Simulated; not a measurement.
# O10Sr2CsTa3, PBE: a self-consistent calculation at fixed positions

Program: an electronic-structure code (development build), plane waves with its own PAW datasets. The cell matches entry 1526809 of the Crystallography Open Database, at 1.037 times its volume per atom.

## Input

Lengths are in Å, energies in eV and positions fractional. Keys for the starting density, mixing and convergence are left out.

```yaml
crystal:
  lattice:
    - [3.946119, 0.0, 0.0]
    - [0.0, 3.946119, 0.0]
    - [0.0, 0.0, 15.72365]
  atoms:
    - { symbol: O, position: [0.0, 0.5, 0.257] }
    - { symbol: O, position: [0.5, 0.0, 0.257] }
    - { symbol: O, position: [0.0, 0.5, 0.743] }
    - { symbol: O, position: [0.5, 0.0, 0.743] }
    - { symbol: Sr, position: [0.5, 0.5, 0.1442] }
    - { symbol: Sr, position: [0.5, 0.5, 0.8558] }
    - { symbol: O, position: [0.0, 0.0, 0.396] }
    - { symbol: O, position: [0.0, 0.0, 0.604] }
    - { symbol: Cs, position: [0.5, 0.5, 0.5] }
    - { symbol: Ta, position: [0.0, 0.0, 0.2832] }
    - { symbol: Ta, position: [0.0, 0.0, 0.7168] }
    - { symbol: O, position: [0.0, 0.0, 0.128] }
    - { symbol: O, position: [0.0, 0.0, 0.872] }
    - { symbol: O, position: [0.0, 0.5, 0.0] }
    - { symbol: O, position: [0.5, 0.0, 0.0] }
    - { symbol: Ta, position: [0.0, 0.0, 0.0] }
kpoints:
  mp_grid: { grid: [5, 5, 2], shift: [0.5, 0.5, 0.0] }
magnetization:
  spin_polarized: false
scf:
  occupations: { method: fermi_dirac }
  lower_state_search: "off"
hamiltonian:
  pseudopotentials: { kind: paw }
  xc: pbe
basis:
  ecutwfc: 420
```

## Result

- Free energy: -48252.3260 eV per cell, -3015.7704 eV per atom (its zero depends on the PAW datasets)
- Energy extrapolated to zero smearing: -48252.3260 eV per cell
- Valence electrons: 128
- k-points at the start of the run: 12
- Spin: not polarised

Electrons near each atom are the smooth valence density's integral over a sphere (radii in Å: O 0.95, Sr 1.40, Cs 1.40, Ta 1.40). The spheres may overlap, only waves up to 11 Å⁻¹ are summed, and the values aren't ionic charges.

| Atom | Electrons |
|---|---|
| O 1 | 5.78 |
| O 2 | 5.78 |
| O 3 | 5.78 |
| O 4 | 5.78 |
| Sr 5 | 8.03 |
| Sr 6 | 8.03 |
| O 7 | 5.74 |
| O 8 | 5.74 |
| Cs 9 | 6.69 |
| Ta 10 | 11.98 |
| Ta 11 | 11.98 |
| O 12 | 5.70 |
| O 13 | 5.70 |
| O 14 | 5.81 |
| O 15 | 5.81 |
| Ta 16 | 11.94 |

Long-wave Fourier components of the smooth valence density, as its integral over the cell times exp(-iG·r), in electrons:

| h k l | d, Å | Re | Im |
|---|---|---|---|
| 0 0 1 | 15.724 | 20.3 | 0.00 |
| 0 0 2 | 7.862 | -15.1 | 0.00 |
| 0 0 3 | 5.241 | 11.8 | 0.00 |
| 0 1 0 | 3.946 | 28.8 | 0.00 |
| 1 0 0 | 3.946 | 28.8 | 0.00 |
| 0 0 4 | 3.931 | 24.4 | 0.00 |
| 0 1 1 | 3.827 | 0.83 | 0.00 |
| 0 1 -1 | 3.827 | 0.83 | 0.00 |
| 1 0 1 | 3.827 | 0.83 | 0.00 |
| 1 0 -1 | 3.827 | 0.83 | 0.00 |
| 0 1 2 | 3.527 | -5.29 | 0.00 |
| 0 1 -2 | 3.527 | -5.29 | 0.00 |
| 1 0 2 | 3.527 | -5.29 | 0.00 |
| 1 0 -2 | 3.527 | -5.29 | 0.00 |

This state isn't known to be the ground state.
